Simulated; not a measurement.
# Tb4Mn4Si4, a composed functional: a self-consistent calculation at fixed positions

Program: an electronic-structure code (development build), plane waves with its own PAW datasets. The cell matches entry 1521204 of the Crystallography Open Database, at 1.008 times its volume per atom.

## Input

Lengths are in Å, energies in eV and positions fractional. Keys for the starting density, mixing and convergence are left out.

```yaml
crystal:
  lattice:
    - [7.011731, 0.0, 0.0]
    - [0.0, 4.09753, 0.0]
    - [0.0, 0.0, 7.996502]
  atoms:
    - { symbol: Tb, position: [0.0194, 0.25, 0.6809] }
    - { symbol: Tb, position: [0.4806, 0.75, 0.1809] }
    - { symbol: Tb, position: [0.5194, 0.25, 0.8191] }
    - { symbol: Tb, position: [0.9806, 0.75, 0.3191] }
    - { symbol: Mn, position: [0.1421, 0.25, 0.0589] }
    - { symbol: Mn, position: [0.3579, 0.75, 0.5589] }
    - { symbol: Mn, position: [0.6421, 0.25, 0.4411] }
    - { symbol: Mn, position: [0.8579, 0.75, 0.9411] }
    - { symbol: Si, position: [0.2775, 0.25, 0.3826] }
    - { symbol: Si, position: [0.2225, 0.75, 0.8826] }
    - { symbol: Si, position: [0.7775, 0.25, 0.1174] }
    - { symbol: Si, position: [0.7225, 0.75, 0.6174] }
kpoints:
  mp_grid: { grid: [3, 5, 3], shift: [0.0, 0.5, 0.5] }
magnetization:
  spin_polarized: false
scf:
  occupations: { method: fermi_dirac }
  lower_state_search: standard
hamiltonian:
  pseudopotentials: { kind: paw }
  xc: { exchange: r2scan, correlation: pbe }
basis:
  ecutwfc: 500
```

## Result

- Free energy: -57971.2802 eV per cell, -4830.9400 eV per atom (its zero depends on the PAW datasets)
- Energy extrapolated to zero smearing: -57970.9425 eV per cell
- Valence electrons: 152
- k-points at the start of the run: 12
- Spin: not polarised

Electrons near each atom are the smooth valence density's integral over a sphere (radii in Å: Tb 1.40, Mn 1.40, Si 1.40). The spheres may overlap, only waves up to 11 Å⁻¹ are summed, and the values aren't ionic charges.

| Atom | Electrons |
|---|---|
| Tb 1 | 16.79 |
| Tb 2 | 16.79 |
| Tb 3 | 16.79 |
| Tb 4 | 16.79 |
| Mn 5 | 14.37 |
| Mn 6 | 14.37 |
| Mn 7 | 14.37 |
| Mn 8 | 14.37 |
| Si 9 | 3.47 |
| Si 10 | 3.47 |
| Si 11 | 3.47 |
| Si 12 | 3.47 |

Long-wave Fourier components of the smooth valence density, as its integral over the cell times exp(-iG·r), in electrons:

| h k l | d, Å | Re | Im |
|---|---|---|---|
| 1 0 1 | 5.272 | 5.96 | 0.00 |
| 1 0 -1 | 5.272 | 5.96 | 0.00 |
| 0 0 2 | 3.998 | 0.53 | 0.00 |
| 0 1 1 | 3.647 | 26.3 | 0.00 |
| 0 1 -1 | 3.647 | -26.3 | 0.00 |
| 2 0 0 | 3.506 | 34.1 | 0.00 |
| 1 0 2 | 3.473 | -22.3 | 0.00 |
| 1 0 -2 | 3.473 | 22.3 | 0.00 |
| 1 1 1 | 3.235 | -25.3 | 0.00 |
| 1 1 -1 | 3.235 | -25.3 | 0.00 |
| 1 -1 1 | 3.235 | 25.3 | 0.00 |
| 1 -1 -1 | 3.235 | 25.3 | 0.00 |
| 2 0 1 | 3.211 | -3.34 | 0.00 |
| 2 0 -1 | 3.211 | 3.34 | 0.00 |

This state isn't known to be the ground state.
